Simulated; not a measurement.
# Sr2O3Ru, r2SCAN with spin-orbit coupling: a self-consistent calculation at fixed positions

Program: an electronic-structure code (development build), plane waves with its own PAW datasets. The cell is a known structure type with other elements put in, at an estimated volume. It was generated, and needn't be a real material.

## Input

Lengths are in Å, energies in eV and positions fractional. Keys for the starting density, mixing and convergence are left out.

```yaml
crystal:
  lattice:
    - [2.478191, 2.539015, 0.0]
    - [2.478191, -2.539015, 0.0]
    - [1.568358, 0.0, -11.089257]
  atoms:
    - { symbol: Sr, position: [0.433, 0.433, 0.728] }
    - { symbol: Sr, position: [0.567, 0.567, 0.272] }
    - { symbol: O, position: [0.0, 0.0, 0.657] }
    - { symbol: O, position: [0.0, 0.0, 0.343] }
    - { symbol: Ru, position: [0.0, 0.0, 0.5], spin: 2, spin_axis: [0.14004, 0.0, -0.99015] }
    - { symbol: O, position: [0.5, 0.5, 0.5] }
kpoints:
  mp_grid: { grid: [5, 5, 2], shift: [0.5, 0.5, 0.5] }
magnetization:
  noncollinear: true
  spin_orbit: true
scf:
  occupations: { method: gaussian, width: 0.0991 }
hamiltonian:
  pseudopotentials: { kind: paw_fr }
  xc: r2scan
basis:
  ecutwfc: 500
```

## Result

- Free energy: -14692.4539 eV per cell, -2448.7423 eV per atom (its zero depends on the PAW datasets)
- Energy extrapolated to zero smearing: -14692.4500 eV per cell
- Valence electrons: 54
- k-points at the start of the run: 15
- Spin: spinor wavefunctions
- Total spin moment of the cell: about (0.4, 0.0, -3.0) μB

Electrons near each atom are the smooth valence density's integral over a sphere (radii in Å: Sr 1.40, O 0.95, Ru 1.40). The spheres may overlap, only waves up to 11 Å⁻¹ are summed, and the values aren't ionic charges. The spin moments are the program's own, under a smooth weight round each atom that overlaps its neighbours', so an atom can show some of a neighbour's spin and they needn't add up to the total.

| Atom | Electrons | Spin moment (x, y, z), μB |
|---|---|---|
| Sr 1 | 8.06 | 0.00, 0.00, -0.02 |
| Sr 2 | 8.06 | 0.00, 0.00, -0.02 |
| O 3 | 5.85 | 0.06, 0.00, -0.42 |
| O 4 | 5.85 | 0.06, 0.00, -0.42 |
| Ru 5 | 15.76 | 0.28, 0.00, -2.00 |
| O 6 | 5.56 | 0.03, 0.00, -0.21 |

Long-wave Fourier components of the smooth valence density, as its integral over the cell times exp(-iG·r), in electrons:

| h k l | d, Å | Re | Im |
|---|---|---|---|
| 0 0 1 | 11.089 | -30.3 | 0.00 |
| 0 0 2 | 5.545 | 0.53 | 0.00 |
| 0 0 3 | 3.696 | -1.31 | 0.00 |
| 0 1 0 | 3.529 | 5.77 | 0.00 |
| 1 0 0 | 3.529 | 5.77 | 0.00 |
| 0 1 1 | 3.465 | -5.39 | 0.00 |
| 1 0 1 | 3.465 | -5.39 | 0.00 |
| 0 1 -1 | 3.269 | -13.5 | 0.00 |
| 1 0 -1 | 3.269 | -13.5 | 0.00 |
| 0 1 2 | 3.123 | 8.91 | 0.00 |
| 1 0 2 | 3.123 | 8.91 | 0.00 |
| 0 1 -2 | 2.850 | 9.91 | 0.00 |
| 1 0 -2 | 2.850 | 9.91 | 0.00 |
| 0 0 4 | 2.772 | 14.6 | 0.00 |

This state isn't known to be the ground state.
